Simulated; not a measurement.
# Hf2H6, a composed functional: a self-consistent calculation at fixed positions

Program: an electronic-structure code (development build), plane waves with its own PAW datasets. The cell is a known structure type with other elements put in, at an estimated volume. It was generated, and needn't be a real material.

## Input

Lengths are in Å, energies in eV and positions fractional. Keys for the starting density, mixing and convergence are left out.

```yaml
crystal:
  lattice:
    - [2.360918, 4.089227, 0.0]
    - [-2.360918, 4.089227, 0.0]
    - [0.0, -2.726151, 4.182504]
  atoms:
    - { symbol: Hf, position: [0.0, 0.0, 0.0] }
    - { symbol: Hf, position: [0.5, 0.5, 0.5] }
    - { symbol: H, position: [0.878, 0.622, 0.75] }
    - { symbol: H, position: [0.25, 0.878, 0.75] }
    - { symbol: H, position: [0.622, 0.25, 0.75] }
    - { symbol: H, position: [0.122, 0.378, 0.25] }
    - { symbol: H, position: [0.75, 0.122, 0.25] }
    - { symbol: H, position: [0.378, 0.75, 0.25] }
kpoints:
  mp_grid: { grid: [3, 3, 3], shift: [0, 0, 0] }
magnetization:
  spin_polarized: false
scf:
  occupations: { method: gaussian, width: 0.0868 }
hamiltonian:
  pseudopotentials: { kind: paw }
  xc: { exchange: pbesol, correlation: pbesol, exx: { coeff: 0.251 } }
basis:
  ecutwfc: 420
```

## Result

The hybrid ran on the mesh above. Its free energy and density were then corrected to a 5×5×4 mesh, by adding the change that a PBEsol run showed between the two meshes.

- Free energy: -31354.5071 eV per cell, -3919.3134 eV per atom (its zero depends on the PAW datasets)
- Valence electrons: 58
- k-points at the start of the run: 6
- Spin: not polarised

Electrons near each atom are the smooth valence density's integral over a sphere (radii in Å: Hf 1.40, H 0.66). The spheres may overlap, only waves up to 11 Å⁻¹ are summed, and the values aren't ionic charges.

| Atom | Electrons |
|---|---|
| Hf 1 | 24.16 |
| Hf 2 | 24.16 |
| H 3 | 0.78 |
| H 4 | 0.78 |
| H 5 | 0.78 |
| H 6 | 0.78 |
| H 7 | 0.78 |
| H 8 | 0.78 |

Long-wave Fourier components of the smooth valence density, as its integral over the cell times exp(-iG·r), in electrons:

| h k l | d, Å | Re | Im |
|---|---|---|---|
| 1 1 0 | 3.426 | 38.0 | 0.00 |
| 0 1 -1 | 3.426 | 38.0 | 0.00 |
| 1 0 -1 | 3.426 | 38.0 | 0.00 |
| 1 0 1 | 2.489 | 29.7 | 0.00 |
| 0 1 1 | 2.489 | 29.7 | 0.00 |
| 1 1 -2 | 2.489 | 29.7 | 0.00 |
| 2 1 -1 | 2.361 | 27.1 | 0.00 |
| 1 2 -1 | 2.361 | 27.1 | 0.00 |
| 1 -1 0 | 2.361 | 27.1 | 0.00 |
| 0 0 2 | 2.091 | 22.3 | 0.00 |
| 2 1 0 | 2.056 | -2.62 | 0.00 |
| 1 2 0 | 2.056 | 2.62 | 0.00 |
| 1 2 -2 | 2.056 | -2.62 | 0.00 |
| 1 -1 1 | 2.056 | 2.62 | 0.00 |

This state isn't known to be the ground state.
